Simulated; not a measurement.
# RbSe2In, PBE: a self-consistent calculation at fixed positions

Program: an electronic-structure code (development build), plane waves with its own PAW datasets. The cell is a known structure type with other elements put in, then strained and with its atoms displaced. It was generated, and needn't be a real material.

## Input

Lengths are in Å, energies in eV and positions fractional. Keys for the starting density, mixing and convergence are left out.

```yaml
crystal:
  lattice:
    - [4.37164, -0.000266, -0.004931]
    - [-2.18605, 3.801787, -0.00202]
    - [-2.19454, 1.258271, 7.673626]
  atoms:
    - { symbol: Rb, position: [0.477736, 0.47489, 0.484955] }
    - { symbol: Se, position: [0.264939, 0.74939, 0.793969] }
    - { symbol: Se, position: [0.722558, 0.235937, 0.223259] }
    - { symbol: In, position: [0.936874, 0.025847, 0.003482] }
kpoints:
  mp_grid: { grid: [5, 5, 3], shift: [0.5, 0.5, 0.0] }
magnetization:
  spin_polarized: false
scf:
  occupations: { method: fermi_dirac, width: 0.0173 }
  lower_state_search: "off"
hamiltonian:
  pseudopotentials: { kind: paw }
  xc: pbe
basis:
  ecutwfc: 420
```

## Result

- Free energy: -19806.1718 eV per cell, -4951.5430 eV per atom (its zero depends on the PAW datasets)
- Energy extrapolated to zero smearing: -19806.1718 eV per cell
- Valence electrons: 54
- k-points at the start of the run: 38
- Spin: not polarised

Electrons near each atom are the smooth valence density's integral over a sphere (radii in Å: Rb 1.40, Se 1.40, In 1.40). The spheres may overlap, only waves up to 11 Å⁻¹ are summed, and the values aren't ionic charges.

| Atom | Electrons |
|---|---|
| Rb 1 | 7.50 |
| Se 2 | 14.89 |
| Se 3 | 14.93 |
| In 4 | 11.17 |

Long-wave Fourier components of the smooth valence density, as the integral over the cell of the density times exp(-iG·r), in electrons:

| h k l | d, Å | Re | Im |
|---|---|---|---|
| 0 0 1 | 7.673 | 10.6 | -1.35 |
| 0 0 2 | 3.836 | -8.24 | 3.06 |
| 0 1 0 | 3.752 | 4.53 | -2.21 |
| 1 -1 -1 | 3.740 | -1.14 | 5.21 |
| 1 0 0 | 3.737 | -0.41 | 2.52 |
| 0 1 1 | 3.607 | -10.0 | -0.12 |
| 1 0 -1 | 3.603 | -11.1 | 1.49 |
| 1 -1 0 | 3.599 | -11.8 | 4.67 |
| 0 1 -1 | 3.175 | 34.3 | 1.41 |
| 1 -1 -2 | 3.166 | 31.9 | 5.64 |
| 1 0 1 | 3.160 | 32.8 | 3.56 |
| 1 0 -2 | 2.930 | -3.89 | 2.35 |
| 0 1 2 | 2.928 | -6.63 | -2.25 |
| 1 -1 1 | 2.925 | -4.31 | 3.88 |

This state isn't known to be the ground state.
